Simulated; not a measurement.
# Li4Te2O6, PBE: a self-consistent calculation at fixed positions

Program: an electronic-structure code (development build), plane waves with its own PAW datasets. The cell is strained, with displaced atoms. It was generated, and needn't be a real material.

## Input

Lengths are in Å, energies in eV and positions fractional. Keys for the starting density, mixing and convergence are left out.

```yaml
crystal:
  lattice:
    - [5.010038, 0.035046, 0.132032]
    - [2.471912, -4.807561, -0.096569]
    - [0.945664, -0.455412, -13.467616]
  atoms:
    - { symbol: Li, position: [0.973164, 0.679178, 0.064448] }
    - { symbol: Li, position: [0.350951, 0.683343, 0.933923] }
    - { symbol: Li, position: [0.05122, 0.315759, 0.937131] }
    - { symbol: Li, position: [0.660394, 0.314399, 0.06214] }
    - { symbol: Te, position: [0.246669, 0.014222, 0.158347] }
    - { symbol: Te, position: [0.743926, 0.003234, 0.837533] }
    - { symbol: O, position: [0.344538, 0.68925, 0.077723] }
    - { symbol: O, position: [0.954948, 0.717694, 0.920887] }
    - { symbol: O, position: [0.677777, 0.288364, 0.92367] }
    - { symbol: O, position: [0.026434, 0.316937, 0.078701] }
    - { symbol: O, position: [0.646508, 0.997809, 0.135406] }
    - { symbol: O, position: [0.343113, 0.001615, 0.858771] }
kpoints:
  mp_grid: { grid: [4, 4, 2], shift: [0.5, 0.0, 0.0] }
magnetization:
  spin_polarized: false
scf:
  occupations: { method: fermi_dirac }
  lower_state_search: "off"
hamiltonian:
  pseudopotentials: { kind: paw }
  xc: pbe
basis:
  ecutwfc: 420
```

## Result

- Free energy: -18187.2476 eV per cell, -1515.6040 eV per atom (its zero depends on the PAW datasets)
- Energy extrapolated to zero smearing: -18187.2476 eV per cell
- Valence electrons: 80
- k-points at the start of the run: 16
- Spin: not polarised

Electrons near each atom are the smooth valence density's integral over a sphere (radii in Å: Li 1.40, Te 1.40, O 0.95). The spheres may overlap, only waves up to 11 Å⁻¹ are summed, and the values aren't ionic charges.

| Atom | Electrons |
|---|---|
| Li 1 | 3.89 |
| Li 2 | 3.74 |
| Li 3 | 3.61 |
| Li 4 | 4.02 |
| Te 5 | 14.60 |
| Te 6 | 14.77 |
| O 7 | 5.68 |
| O 8 | 5.85 |
| O 9 | 5.74 |
| O 10 | 5.83 |
| O 11 | 5.64 |
| O 12 | 5.63 |

Long-wave Fourier components of the smooth valence density, as its integral over the cell times exp(-iG·r), in electrons:

| h k l | d, Å | Re | Im |
|---|---|---|---|
| 0 0 1 | 13.465 | 55.8 | 0.36 |
| 0 0 2 | 6.732 | 6.18 | -0.38 |
| 0 1 0 | 4.816 | 25.2 | -1.22 |
| 0 1 1 | 4.635 | 9.96 | 0.59 |
| 0 0 3 | 4.488 | -27.6 | -1.41 |
| 1 0 0 | 4.475 | 0.42 | 0.55 |
| 0 1 -1 | 4.441 | 11.0 | -1.88 |
| 1 1 0 | 4.410 | -0.65 | 0.12 |
| 1 1 1 | 4.281 | -15.4 | 0.79 |
| 1 0 1 | 4.257 | -14.6 | 0.13 |
| 1 0 -1 | 4.236 | 18.4 | 0.71 |
| 1 1 -1 | 4.107 | 17.7 | -0.74 |
| 0 1 2 | 4.049 | -18.4 | 1.63 |
| 1 1 2 | 3.814 | -12.4 | 1.04 |

This state isn't known to be the ground state.
